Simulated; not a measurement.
# In4ClBi2As, a composed functional: a self-consistent calculation at fixed positions

Program: an electronic-structure code (development build), plane waves with its own PAW datasets. The cell is a known structure type with other elements put in, at an estimated volume. It was generated, and needn't be a real material.

## Input

Lengths are in Å, energies in eV and positions fractional. Keys for the starting density, mixing and convergence are left out.

```yaml
crystal:
  lattice:
    - [4.395611, 0.0, 0.0]
    - [0.0, 4.395611, 0.0]
    - [0.0, 0.0, 10.13907]
  atoms:
    - { symbol: In, position: [0.5, 0.0, 0.842] }
    - { symbol: In, position: [0.0, 0.5, 0.842] }
    - { symbol: In, position: [0.5, 0.0, 0.158] }
    - { symbol: In, position: [0.0, 0.5, 0.158] }
    - { symbol: Cl, position: [0.0, 0.0, 0.5] }
    - { symbol: Bi, position: [0.5, 0.5, 0.7187] }
    - { symbol: Bi, position: [0.5, 0.5, 0.2813] }
    - { symbol: As, position: [0.0, 0.0, 0.0] }
kpoints:
  mp_grid: { grid: [4, 4, 2], shift: [0.0, 0.0, 0.0] }
magnetization:
  spin_polarized: false
scf:
  occupations: { method: fermi_dirac }
  lower_state_search: "off"
hamiltonian:
  pseudopotentials: { kind: paw }
  xc: { exchange: r2scan, correlation: pbe }
basis:
  ecutwfc: 500
```

## Result

- Free energy: -53205.6604 eV per cell, -6650.7076 eV per atom (its zero depends on the PAW datasets)
- Energy extrapolated to zero smearing: -53205.6130 eV per cell
- Valence electrons: 104
- k-points at the start of the run: 12
- Spin: not polarised

Electrons near each atom are the smooth valence density's integral over a sphere (radii in Å: In 1.40, Cl 1.28, Bi 1.40, As 1.40). The spheres may overlap, only waves up to 11 Å⁻¹ are summed, and the values aren't ionic charges.

| Atom | Electrons |
|---|---|
| In 1 | 11.84 |
| In 2 | 11.84 |
| In 3 | 11.84 |
| In 4 | 11.84 |
| Cl 5 | 6.17 |
| Bi 6 | 13.33 |
| Bi 7 | 13.33 |
| As 8 | 14.47 |

Long-wave Fourier components of the smooth valence density, as its integral over the cell times exp(-iG·r), in electrons:

| h k l | d, Å | Re | Im |
|---|---|---|---|
| 0 0 1 | 10.139 | 28.8 | 0.00 |
| 0 0 2 | 5.069 | -19.6 | 0.00 |
| 0 1 0 | 4.396 | -4.17 | 0.00 |
| 1 0 0 | 4.396 | -4.17 | 0.00 |
| 0 1 1 | 4.033 | 10.8 | 0.00 |
| 0 1 -1 | 4.033 | 10.8 | 0.00 |
| 1 0 1 | 4.033 | 10.8 | 0.00 |
| 1 0 -1 | 4.033 | 10.8 | 0.00 |
| 0 0 3 | 3.380 | -16.4 | 0.00 |
| 0 1 2 | 3.321 | 31.1 | 0.00 |
| 0 1 -2 | 3.321 | 31.1 | 0.00 |
| 1 0 2 | 3.321 | 31.1 | 0.00 |
| 1 0 -2 | 3.321 | 31.1 | 0.00 |
| 1 1 0 | 3.108 | -0.56 | 0.00 |

This state isn't known to be the ground state.
